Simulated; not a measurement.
# Ni4La2, a composed functional: a self-consistent calculation at fixed positions

Program: an electronic-structure code (development build), plane waves with its own PAW datasets. The cell is a known structure type with other elements put in, at an estimated volume. It was generated, and needn't be a real material.

## Input

Lengths are in Å, energies in eV and positions fractional. Keys for the starting density, mixing and convergence are left out.

```yaml
crystal:
  lattice:
    - [0.0, 3.686965, 3.686965]
    - [3.686965, 0.0, 3.686965]
    - [3.686965, 3.686965, 0.0]
  atoms:
    - { symbol: Ni, position: [0.625, 0.625, 0.625] }
    - { symbol: Ni, position: [0.125, 0.625, 0.625] }
    - { symbol: Ni, position: [0.625, 0.625, 0.125] }
    - { symbol: Ni, position: [0.625, 0.125, 0.625] }
    - { symbol: La, position: [0.0, 0.0, 0.0] }
    - { symbol: La, position: [0.25, 0.25, 0.25] }
kpoints:
  mp_grid: { grid: [4, 4, 4], shift: [0.0, 0.0, 0.0] }
magnetization:
  spin_polarized: false
scf:
  occupations: { method: fermi_dirac }
  lower_state_search: "off"
hamiltonian:
  pseudopotentials: { kind: paw }
  xc: { exchange: r2scan, correlation: pbe }
basis:
  ecutwfc: 500
```

## Result

- Free energy: -35907.9827 eV per cell, -5984.6638 eV per atom (its zero depends on the PAW datasets)
- Energy extrapolated to zero smearing: -35907.9284 eV per cell
- Valence electrons: 94
- k-points at the start of the run: 8
- Spin: not polarised

Electrons near each atom are the smooth valence density's integral over a sphere (radii in Å: Ni 1.38, La 1.40). The spheres may overlap, only waves up to 11 Å⁻¹ are summed, and the values aren't ionic charges.

| Atom | Electrons |
|---|---|
| Ni 1 | 17.65 |
| Ni 2 | 17.65 |
| Ni 3 | 17.65 |
| Ni 4 | 17.65 |
| La 5 | 8.45 |
| La 6 | 8.45 |

Long-wave Fourier components of the smooth valence density, as its integral over the cell times exp(-iG·r), in electrons:

| h k l | d, Å | Re | Im |
|---|---|---|---|
| 0 0 1 | 4.257 | -15.6 | 15.6 |
| 0 1 0 | 4.257 | -15.6 | 15.6 |
| 1 0 0 | 4.257 | -15.6 | 15.6 |
| 1 1 1 | 4.257 | -15.6 | -15.6 |
| 1 2 1 | 2.607 | 5.96 | 0.00 |
| 2 1 1 | 2.607 | 5.96 | 0.00 |
| 0 1 -1 | 2.607 | 5.96 | 0.00 |
| 1 0 -1 | 2.607 | 5.96 | 0.00 |
| 1 1 2 | 2.607 | 5.96 | 0.00 |
| 1 -1 0 | 2.607 | 5.96 | 0.00 |
| 0 1 2 | 2.223 | 18.1 | 18.1 |
| 0 2 1 | 2.223 | 18.1 | 18.1 |
| 1 0 2 | 2.223 | 18.1 | 18.1 |
| 1 1 -1 | 2.223 | 18.1 | -18.1 |

This state isn't known to be the ground state.
